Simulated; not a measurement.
# BiCsF6, PBEsol: a self-consistent calculation at fixed positions

Program: an electronic-structure code (development build), plane waves with its own PAW datasets. The cell is a known structure type with other elements put in, then strained and with its atoms displaced. It was generated, and needn't be a real material.

## Input

Lengths are in Å, energies in eV and positions fractional. Keys for the starting density, mixing and convergence are left out.

```yaml
crystal:
  lattice:
    - [3.933173, 2.228429, 2.70011]
    - [-3.878676, 2.199283, 2.644874]
    - [0.002007, -4.444943, 2.687071]
  atoms:
    - { symbol: Bi, position: [0.993162, 0.001268, 0.994524] }
    - { symbol: Cs, position: [0.511802, 0.475323, 0.515208] }
    - { symbol: F, position: [0.687531, 0.786675, 0.099789] }
    - { symbol: F, position: [0.081008, 0.714241, 0.809188] }
    - { symbol: F, position: [0.781184, 0.095734, 0.719357] }
    - { symbol: F, position: [0.292388, 0.215391, 0.90819] }
    - { symbol: F, position: [0.867547, 0.314916, 0.207545] }
    - { symbol: F, position: [0.213597, 0.895526, 0.266145] }
kpoints:
  mp_grid: { grid: [4, 4, 4], shift: [0.5, 0.5, 0.5] }
magnetization:
  spin_polarized: false
scf:
  occupations: { method: fermi_dirac }
  lower_state_search: "off"
hamiltonian:
  pseudopotentials: { kind: paw }
  xc: pbesol
basis:
  ecutwfc: 420
```

## Result

- Free energy: -22630.2445 eV per cell, -2828.7806 eV per atom (its zero depends on the PAW datasets)
- Energy extrapolated to zero smearing: -22630.2445 eV per cell
- Valence electrons: 66
- k-points at the start of the run: 32
- Spin: not polarised

Electrons near each atom are the smooth valence density's integral over a sphere (radii in Å: Bi 1.40, Cs 1.40, F 0.96). The spheres may overlap, only waves up to 11 Å⁻¹ are summed, and the values aren't ionic charges.

| Atom | Electrons |
|---|---|
| Bi 1 | 14.02 |
| Cs 2 | 6.71 |
| F 3 | 6.69 |
| F 4 | 6.81 |
| F 5 | 6.77 |
| F 6 | 6.73 |
| F 7 | 6.66 |
| F 8 | 6.74 |

Long-wave Fourier components of the smooth valence density, as the integral over the cell of the density times exp(-iG·r), in electrons:

| h k l | d, Å | Re | Im |
|---|---|---|---|
| 1 0 0 | 5.197 | 13.9 | 2.38 |
| 0 0 1 | 5.137 | 18.3 | 0.31 |
| 0 1 0 | 5.116 | 14.7 | -0.36 |
| 1 -1 0 | 3.905 | 9.58 | -2.30 |
| 1 0 -1 | 3.872 | 11.6 | -1.85 |
| 0 1 -1 | 3.847 | 10.7 | 0.41 |
| 1 0 1 | 3.469 | 13.8 | 0.48 |
| 0 1 1 | 3.437 | 15.0 | 2.24 |
| 1 1 0 | 3.432 | 13.7 | 0.61 |
| 1 -1 1 | 3.114 | 9.45 | 2.49 |
| 1 -1 -1 | 3.104 | 11.6 | -2.28 |
| 1 1 -1 | 3.071 | 13.4 | 0.09 |
| 1 1 1 | 2.677 | -20.2 | -0.61 |
| 2 0 0 | 2.599 | -6.14 | -0.31 |

This state isn't known to be the ground state.
